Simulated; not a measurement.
# Ce2Cd2Cs2Se6, PBE: a self-consistent calculation at fixed positions

Program: an electronic-structure code (development build), plane waves with its own PAW datasets. The cell is strained, with displaced atoms. It was generated, and needn't be a real material.

## Input

Lengths are in Å, energies in eV and positions fractional. Keys for the starting density, mixing and convergence are left out.

```yaml
crystal:
  lattice:
    - [4.32635, -0.046957, -0.012078]
    - [2.247483, -7.680407, -0.088597]
    - [0.03144, -0.119702, -11.226606]
  atoms:
    - { symbol: Ce, position: [0.974599, 0.018971, 0.999493] }
    - { symbol: Ce, position: [0.01557, 0.024644, 0.494819] }
    - { symbol: Cd, position: [0.478841, 0.062589, 0.72715] }
    - { symbol: Cd, position: [0.529352, 0.975791, 0.224059] }
    - { symbol: Cs, position: [0.724662, 0.51506, 0.744384] }
    - { symbol: Cs, position: [0.26652, 0.495125, 0.242202] }
    - { symbol: Se, position: [0.11321, 0.874693, 0.759962] }
    - { symbol: Se, position: [0.960549, 0.100636, 0.256716] }
    - { symbol: Se, position: [0.359363, 0.261915, 0.900878] }
    - { symbol: Se, position: [0.57845, 0.73935, 0.420155] }
    - { symbol: Se, position: [0.576018, 0.733975, 0.046389] }
    - { symbol: Se, position: [0.302053, 0.287199, 0.58046] }
kpoints:
  mp_grid: { grid: [4, 3, 2], shift: [0.5, 0.0, 0.5] }
magnetization:
  spin_polarized: false
scf:
  occupations: { method: fermi_dirac }
  lower_state_search: "off"
hamiltonian:
  pseudopotentials: { kind: paw }
  xc: pbe
basis:
  ecutwfc: 420
```

## Result

- Free energy: -73828.9403 eV per cell, -6152.4117 eV per atom (its zero depends on the PAW datasets)
- Energy extrapolated to zero smearing: -73828.6335 eV per cell
- Valence electrons: 178
- k-points at the start of the run: 12
- Spin: not polarised

Electrons near each atom are the smooth valence density's integral over a sphere (radii in Å: Ce 1.40, Cd 1.40, Cs 1.40, Se 1.40). The spheres may overlap, only waves up to 11 Å⁻¹ are summed, and the values aren't ionic charges.

| Atom | Electrons |
|---|---|
| Ce 1 | 9.29 |
| Ce 2 | 9.31 |
| Cd 3 | 19.05 |
| Cd 4 | 18.97 |
| Cs 5 | 6.72 |
| Cs 6 | 6.71 |
| Se 7 | 15.13 |
| Se 8 | 15.39 |
| Se 9 | 15.11 |
| Se 10 | 14.98 |
| Se 11 | 14.98 |
| Se 12 | 15.15 |

Long-wave Fourier components of the smooth valence density, as its integral over the cell times exp(-iG·r), in electrons:

| h k l | d, Å | Re | Im |
|---|---|---|---|
| 0 0 1 | 11.225 | 1.09 | 4.42 |
| 0 1 0 | 7.654 | 56.2 | -4.34 |
| 0 1 1 | 6.388 | 18.5 | 0.24 |
| 0 1 -1 | 6.262 | -14.2 | 8.62 |
| 0 0 2 | 5.612 | -25.0 | -2.39 |
| 0 1 2 | 4.573 | -31.8 | 2.57 |
| 0 1 -2 | 4.481 | -24.5 | 11.2 |
| 1 1 0 | 4.186 | -22.6 | -8.84 |
| 1 0 0 | 4.139 | -32.0 | -14.4 |
| 1 1 1 | 3.937 | -15.2 | -3.39 |
| 1 1 -1 | 3.909 | 19.5 | 7.72 |
| 1 0 -1 | 3.884 | -27.3 | 5.58 |
| 1 0 1 | 3.882 | 18.9 | 2.91 |
| 0 2 0 | 3.827 | 2.01 | -6.40 |

This state isn't known to be the ground state.
